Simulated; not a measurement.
# O2H2Li2Ca, revPBE0: a self-consistent calculation at fixed positions

Program: an electronic-structure code (development build), plane waves with its own PAW datasets. The cell is a crystal's, with a point defect. It was generated, and needn't be a real material.

## Input

Lengths are in Å, energies in eV and positions fractional. Keys for the starting density, mixing and convergence are left out.

```yaml
crystal:
  lattice:
    - [4.062843, -0.019679, 0.080273]
    - [-0.019679, 4.120171, 0.021561]
    - [0.098111, 0.026353, 4.879152]
  atoms:
    - { symbol: O, position: [0.999398, 0.501956, 0.208345] }
    - { symbol: O, position: [0.500723, 0.988331, 0.793187] }
    - { symbol: H, position: [0.002817, 0.513898, 0.40953] }
    - { symbol: H, position: [0.511758, 0.984469, 0.5958] }
    - { symbol: Li, position: [0.00284, 0.001022, 0.996608] }
    - { symbol: Li, position: [0.506511, 0.505273, 0.994426] }
    - { symbol: Ca, position: [0.266165, 0.311317, 0.534177] }
kpoints:
  mp_grid: { grid: [3, 3, 3], shift: [0, 0, 0] }
magnetization:
  spin_polarized: false
scf:
  occupations: { method: cold, width: 0.0106 }
hamiltonian:
  pseudopotentials: { kind: paw }
  xc: revpbe0
basis:
  ecutwfc: 420
```

## Result

The hybrid ran on the mesh above. Its free energy and density were then corrected to a 5×5×4 mesh, by adding the change that a revPBE run showed between the two meshes.

- Free energy: -3397.4472 eV per cell, -485.3496 eV per atom (its zero depends on the PAW datasets)
- Valence electrons: 30
- k-points at the start of the run: 14
- Spin: not polarised

Electrons near each atom are the smooth valence density's integral over a sphere (radii in Å: O 0.95, H 0.66, Li 1.40, Ca 1.40). The spheres may overlap, only waves up to 11 Å⁻¹ are summed, and the values aren't ionic charges.

| Atom | Electrons |
|---|---|
| O 1 | 5.84 |
| O 2 | 5.88 |
| H 3 | 1.14 |
| H 4 | 1.14 |
| Li 5 | 2.67 |
| Li 6 | 2.71 |
| Ca 7 | 9.12 |

Long-wave Fourier components of the smooth valence density, as its integral over the cell times exp(-iG·r), in electrons:

| h k l | d, Å | Re | Im |
|---|---|---|---|
| 0 0 1 | 4.876 | -1.33 | 1.77 |
| 0 1 0 | 4.120 | -2.62 | -5.83 |
| 1 0 0 | 4.060 | -0.64 | -6.75 |
| 1 0 1 | 3.183 | 1.69 | -4.09 |
| 0 1 1 | 3.164 | 3.08 | 14.5 |
| 0 1 -1 | 3.130 | 1.34 | -3.74 |
| 1 0 -1 | 3.061 | -0.65 | 15.2 |
| 1 -1 0 | 2.906 | -1.18 | 1.75 |
| 1 1 0 | 2.878 | -11.2 | 2.17 |
| 1 -1 1 | 2.520 | -3.01 | -0.23 |
| 1 1 1 | 2.518 | 6.11 | -3.31 |
| 1 -1 -1 | 2.474 | -1.73 | -2.31 |
| 1 1 -1 | 2.440 | 6.23 | -1.61 |
| 0 0 2 | 2.438 | 1.09 | -1.67 |

This state isn't known to be the ground state.
